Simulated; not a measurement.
# Nb5Ni4F4, PBE +U: a self-consistent calculation at fixed positions

Program: an electronic-structure code (development build), plane waves with its own PAW datasets. The cell is a known structure type with other elements put in, then strained and with its atoms displaced. It was generated, and needn't be a real material.

## Input

Lengths are in Å, energies in eV and positions fractional. Keys for the starting density, mixing and convergence are left out.

```yaml
crystal:
  lattice:
    - [-0.024373, 0.015002, 3.152251]
    - [4.481716, -4.687777, 1.520652]
    - [4.529695, 4.711383, -1.589328]
  atoms:
    - { symbol: Nb, position: [0.517857, 0.990869, 9.8e-05], spin: 1.0 }
    - { symbol: Nb, position: [0.125865, 0.04241, 0.342155], spin: -1.0 }
    - { symbol: Nb, position: [0.213001, 0.670457, 0.072511], spin: 1.0 }
    - { symbol: Nb, position: [0.90552, 0.934208, 0.68124], spin: -1.0 }
    - { symbol: Nb, position: [0.807993, 0.341533, 0.931206], spin: 1.0 }
    - { symbol: Ni, position: [0.422401, 0.685867, 0.48591], spin: -2.0 }
    - { symbol: Ni, position: [0.084378, 0.529035, 0.679554], spin: 2.0 }
    - { symbol: Ni, position: [0.611298, 0.291433, 0.521558], spin: -2.0 }
    - { symbol: Ni, position: [0.935675, 0.463898, 0.318784], spin: 2.0 }
    - { symbol: F, position: [0.312538, 0.186773, 0.664684], spin: 0.0 }
    - { symbol: F, position: [0.440313, 0.287633, 0.190215], spin: 0.0 }
    - { symbol: F, position: [0.760688, 0.785588, 0.323725], spin: 0.0 }
    - { symbol: F, position: [0.621591, 0.657855, 0.791641], spin: 0.0 }
kpoints:
  mp_grid: { grid: [6, 3, 3], shift: [0.5, 0.5, 0.0] }
magnetization:
  spin_polarized: true
scf:
  occupations: { method: fermi_dirac }
  lower_state_search: "off"
hamiltonian:
  pseudopotentials: { kind: paw }
  xc: pbe
  hubbard:
    projectors: atomic
    sites:
      - { species: Nb, l: d, u_eff: 2.82 }
      - { species: Ni, l: d, u_eff: 5.38 }
basis:
  ecutwfc: 420
```

## Result

- Free energy: -49312.5329 eV per cell, -3793.2718 eV per atom (its zero depends on the PAW datasets)
- Energy extrapolated to zero smearing: -49312.3989 eV per cell
- Valence electrons: 165
- k-points at the start of the run: 27
- Spin: collinear
- Total spin moment of the cell: about -0.7 μB

Electrons near each atom are the smooth valence density's integral over a sphere (radii in Å: Nb 1.40, Ni 1.38, F 0.96). The spheres may overlap, only waves up to 11 Å⁻¹ are summed, and the values aren't ionic charges. The spin moments are the program's own, from other spheres that don't overlap.

| Atom | Electrons | Spin moment, μB |
|---|---|---|
| Nb 1 | 12.02 | 0.01 |
| Nb 2 | 11.83 | -0.04 |
| Nb 3 | 11.78 | 0.01 |
| Nb 4 | 11.89 | -0.01 |
| Nb 5 | 11.71 | -0.02 |
| Ni 6 | 18.70 | -0.02 |
| Ni 7 | 18.81 | -0.06 |
| Ni 8 | 18.80 | -0.41 |
| Ni 9 | 18.38 | -0.04 |
| F 10 | 6.87 | -0.02 |
| F 11 | 6.81 | 0.00 |
| F 12 | 6.84 | -0.01 |
| F 13 | 6.86 | -0.01 |

Long-wave Fourier components of the smooth valence density, as its integral over the cell times exp(-iG·r), in electrons:

| h k l | d, Å | Re | Im |
|---|---|---|---|
| 0 0 1 | 6.526 | -29.4 | 1.25 |
| 0 1 0 | 6.492 | -24.4 | 0.58 |
| 0 1 -1 | 4.707 | 13.6 | 1.89 |
| 0 1 1 | 4.505 | 11.0 | -0.20 |
| 0 0 2 | 3.263 | 4.18 | -1.98 |
| 0 2 0 | 3.246 | 0.23 | -2.90 |
| 1 0 0 | 2.997 | -0.72 | 2.34 |
| 1 0 -1 | 2.990 | 2.15 | 1.15 |
| 1 1 -1 | 2.981 | 1.78 | -0.32 |
| 0 1 -2 | 2.968 | 8.72 | -1.22 |
| 1 1 0 | 2.961 | -2.24 | 0.92 |
| 0 2 -1 | 2.959 | 0.53 | 1.58 |
| 0 1 2 | 2.866 | 3.11 | -1.46 |
| 0 2 1 | 2.857 | 16.0 | 6.87 |

This state isn't known to be the ground state.
